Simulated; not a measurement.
# W, LDA with spin-orbit coupling: a self-consistent calculation at fixed positions

Program: an electronic-structure code (development build), plane waves with its own PAW datasets. The cell matches entry 9006510 of the Crystallography Open Database, at 1.039 times its volume per atom.

## Input

Lengths are in Å, energies in eV and positions fractional. Keys for the starting density, mixing and convergence are left out.

```yaml
crystal:
  lattice:
    - [-1.63743405, 1.63743405, 1.63743405]
    - [1.63743405, -1.63743405, 1.63743405]
    - [1.63743405, 1.63743405, -1.63743405]
  atoms:
    - { symbol: W, position: [0.0, 0.0, 0.0], spin: 1, spin_axis: [0.57735, 0.57735, -0.57735] }
kpoints:
  mp_grid: { grid: [8, 8, 8], shift: [0.0, 0.0, 0.0] }
magnetization:
  noncollinear: true
  spin_orbit: true
scf:
  occupations: { method: fermi_dirac, width: 0.012 }
hamiltonian:
  pseudopotentials: { kind: paw_fr }
  xc: lda
basis:
  ecutwfc: 420
```

## Result

- Free energy: -10153.3075 eV per cell, -10153.3075 eV per atom (its zero depends on the PAW datasets)
- Energy extrapolated to zero smearing: -10153.3075 eV per cell
- Valence electrons: 14
- k-points at the start of the run: 65
- Spin: spinor wavefunctions, with every site's spin moment under 0.01 μB

Electrons near each atom are the smooth valence density's integral over a sphere (radii in Å: W 1.40). The spheres may overlap, only waves up to 11 Å⁻¹ are summed, and the values aren't ionic charges.

| Atom | Electrons |
|---|---|
| W 1 | 12.43 |

Long-wave Fourier components of the smooth valence density, as its integral over the cell times exp(-iG·r), in electrons:

| h k l | d, Å | Re | Im |
|---|---|---|---|
| 0 0 1 | 2.316 | 5.05 | 0.00 |
| 0 1 0 | 2.316 | 5.05 | 0.00 |
| 0 1 -1 | 2.316 | 5.05 | 0.00 |
| 1 0 0 | 2.316 | 5.05 | 0.00 |
| 1 0 -1 | 2.316 | 5.05 | 0.00 |
| 1 -1 0 | 2.316 | 5.05 | 0.00 |
| 1 1 -1 | 1.637 | 2.36 | 0.00 |
| 1 -1 1 | 1.637 | 2.36 | 0.00 |
| 1 -1 -1 | 1.637 | 2.36 | 0.00 |
| 0 1 1 | 1.337 | 1.19 | 0.00 |
| 0 1 -2 | 1.337 | 1.19 | 0.00 |
| 1 0 1 | 1.337 | 1.19 | 0.00 |
| 1 0 -2 | 1.337 | 1.19 | 0.00 |
| 1 -2 0 | 1.337 | 1.19 | 0.00 |

This state isn't known to be the ground state.
